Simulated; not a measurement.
# Bi4I4S4, PBE: a self-consistent calculation at fixed positions

Program: an electronic-structure code (development build), plane waves with its own PAW datasets. The cell is strained, with displaced atoms. It was generated, and needn't be a real material.

## Input

Lengths are in Å, energies in eV and positions fractional. Keys for the starting density, mixing and convergence are left out.

```yaml
crystal:
  lattice:
    - [8.401956, 0.065791, 0.057949]
    - [0.078933, 10.156672, 0.015627]
    - [0.028358, 0.006374, 4.147095]
  atoms:
    - { symbol: Bi, position: [0.128179, 0.123939, 0.249701] }
    - { symbol: Bi, position: [0.872468, 0.870653, 0.758037] }
    - { symbol: Bi, position: [0.630748, 0.380448, 0.239001] }
    - { symbol: Bi, position: [0.368614, 0.625999, 0.759201] }
    - { symbol: I, position: [0.484249, 0.822502, 0.256945] }
    - { symbol: I, position: [0.522973, 0.180342, 0.749112] }
    - { symbol: I, position: [0.980773, 0.678628, 0.253873] }
    - { symbol: I, position: [0.024851, 0.319351, 0.747777] }
    - { symbol: S, position: [0.829453, 0.040684, 0.254478] }
    - { symbol: S, position: [0.182524, 0.958078, 0.732648] }
    - { symbol: S, position: [0.332513, 0.459835, 0.241003] }
    - { symbol: S, position: [0.674873, 0.540974, 0.736481] }
kpoints:
  mp_grid: { grid: [2, 2, 4], shift: [0.5, 0.0, 0.0] }
magnetization:
  spin_polarized: false
scf:
  occupations: { method: fermi_dirac, width: 0.019 }
  lower_state_search: "off"
hamiltonian:
  pseudopotentials: { kind: paw }
  xc: pbe
basis:
  ecutwfc: 420
```

## Result

- Free energy: -83249.5851 eV per cell, -6937.4654 eV per atom (its zero depends on the PAW datasets)
- Energy extrapolated to zero smearing: -83249.5851 eV per cell
- Valence electrons: 152
- k-points at the start of the run: 8
- Spin: not polarised

Electrons near each atom are the smooth valence density's integral over a sphere (radii in Å: Bi 1.40, I 1.40, S 1.32). The spheres may overlap, only waves up to 11 Å⁻¹ are summed, and the values aren't ionic charges.

| Atom | Electrons |
|---|---|
| Bi 1 | 12.71 |
| Bi 2 | 12.68 |
| Bi 3 | 12.72 |
| Bi 4 | 12.69 |
| I 5 | 15.11 |
| I 6 | 15.11 |
| I 7 | 15.13 |
| I 8 | 15.13 |
| S 9 | 5.27 |
| S 10 | 5.26 |
| S 11 | 5.30 |
| S 12 | 5.29 |

Long-wave Fourier components of the smooth valence density, as its integral over the cell times exp(-iG·r), in electrons:

| h k l | d, Å | Re | Im |
|---|---|---|---|
| 0 1 0 | 10.156 | -0.33 | 0.57 |
| 1 0 0 | 8.401 | -0.01 | 0.02 |
| 1 1 0 | 6.523 | 7.69 | -0.29 |
| 1 -1 0 | 6.424 | 8.50 | -0.30 |
| 0 2 0 | 5.078 | -19.1 | 0.07 |
| 1 2 0 | 4.376 | -19.3 | -0.76 |
| 1 -2 0 | 4.316 | 17.1 | 0.73 |
| 2 0 0 | 4.200 | 37.8 | -1.45 |
| 0 0 1 | 4.147 | 0.09 | -0.01 |
| 2 1 0 | 3.903 | -35.6 | 0.15 |
| 2 -1 0 | 3.860 | 36.1 | 0.03 |
| 0 1 1 | 3.843 | 11.8 | -0.51 |
| 0 1 -1 | 3.835 | -13.7 | -0.42 |
| 1 0 1 | 3.739 | 0.23 | 0.20 |

This state isn't known to be the ground state.
